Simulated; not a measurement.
# Pd4Lu4Pb2, PBE: a self-consistent calculation at fixed positions

Program: an electronic-structure code (development build), plane waves with its own PAW datasets. The cell matches entry 1532880 of the Crystallography Open Database, at 1.024 times its volume per atom.

## Input

Lengths are in Å, energies in eV and positions fractional. Keys for the starting density, mixing and convergence are left out.

```yaml
crystal:
  lattice:
    - [7.753503, 0.0, 0.0]
    - [0.0, 7.753503, 0.0]
    - [0.0, 0.0, 3.587897]
  atoms:
    - { symbol: Pd, position: [0.3717, 0.8717, 0.0] }
    - { symbol: Pd, position: [0.1283, 0.3717, 0.0] }
    - { symbol: Pd, position: [0.6283, 0.1283, 0.0] }
    - { symbol: Pd, position: [0.8717, 0.6283, 0.0] }
    - { symbol: Lu, position: [0.1684, 0.6684, 0.5] }
    - { symbol: Lu, position: [0.3316, 0.1684, 0.5] }
    - { symbol: Lu, position: [0.8316, 0.3316, 0.5] }
    - { symbol: Lu, position: [0.6684, 0.8316, 0.5] }
    - { symbol: Pb, position: [0.0, 0.0, 0.0] }
    - { symbol: Pb, position: [0.5, 0.5, 0.0] }
kpoints:
  mp_grid: { grid: [3, 3, 5], shift: [0.0, 0.0, 0.5] }
magnetization:
  spin_polarized: false
scf:
  occupations: { method: cold, width: 0.2116 }
  lower_state_search: "off"
hamiltonian:
  pseudopotentials: { kind: paw }
  xc: pbe
basis:
  ecutwfc: 420
```

## Result

- Free energy: -110642.0477 eV per cell, -11064.2048 eV per atom (its zero depends on the PAW datasets)
- Energy extrapolated to zero smearing: -110642.0344 eV per cell
- Valence electrons: 200
- k-points at the start of the run: 9
- Spin: not polarised

Electrons near each atom are the smooth valence density's integral over a sphere (radii in Å: Pd 1.40, Lu 1.40, Pb 1.40). The spheres may overlap, only waves up to 11 Å⁻¹ are summed, and the values aren't ionic charges.

| Atom | Electrons |
|---|---|
| Pd 1 | 17.39 |
| Pd 2 | 17.39 |
| Pd 3 | 17.39 |
| Pd 4 | 17.39 |
| Lu 5 | 22.88 |
| Lu 6 | 22.88 |
| Lu 7 | 22.88 |
| Lu 8 | 22.88 |
| Pb 9 | 12.11 |
| Pb 10 | 12.11 |

Long-wave Fourier components of the smooth valence density, as its integral over the cell times exp(-iG·r), in electrons:

| h k l | d, Å | Re | Im |
|---|---|---|---|
| 1 1 0 | 5.483 | -28.5 | 0.00 |
| 1 -1 0 | 5.483 | -28.5 | 0.00 |
| 0 2 0 | 3.877 | -23.9 | 0.00 |
| 2 0 0 | 3.877 | -23.9 | 0.00 |
| 0 0 1 | 3.588 | -4.73 | 0.00 |
| 1 2 0 | 3.467 | -17.9 | 0.00 |
| 1 -2 0 | 3.467 | 17.9 | 0.00 |
| 2 1 0 | 3.467 | 17.9 | 0.00 |
| 2 -1 0 | 3.467 | -17.9 | 0.00 |
| 1 1 1 | 3.002 | 9.16 | 0.00 |
| 1 1 -1 | 3.002 | 9.16 | 0.00 |
| 1 -1 1 | 3.002 | 9.16 | 0.00 |
| 1 -1 -1 | 3.002 | 9.16 | 0.00 |
| 2 2 0 | 2.741 | 31.2 | 0.00 |

This state isn't known to be the ground state.
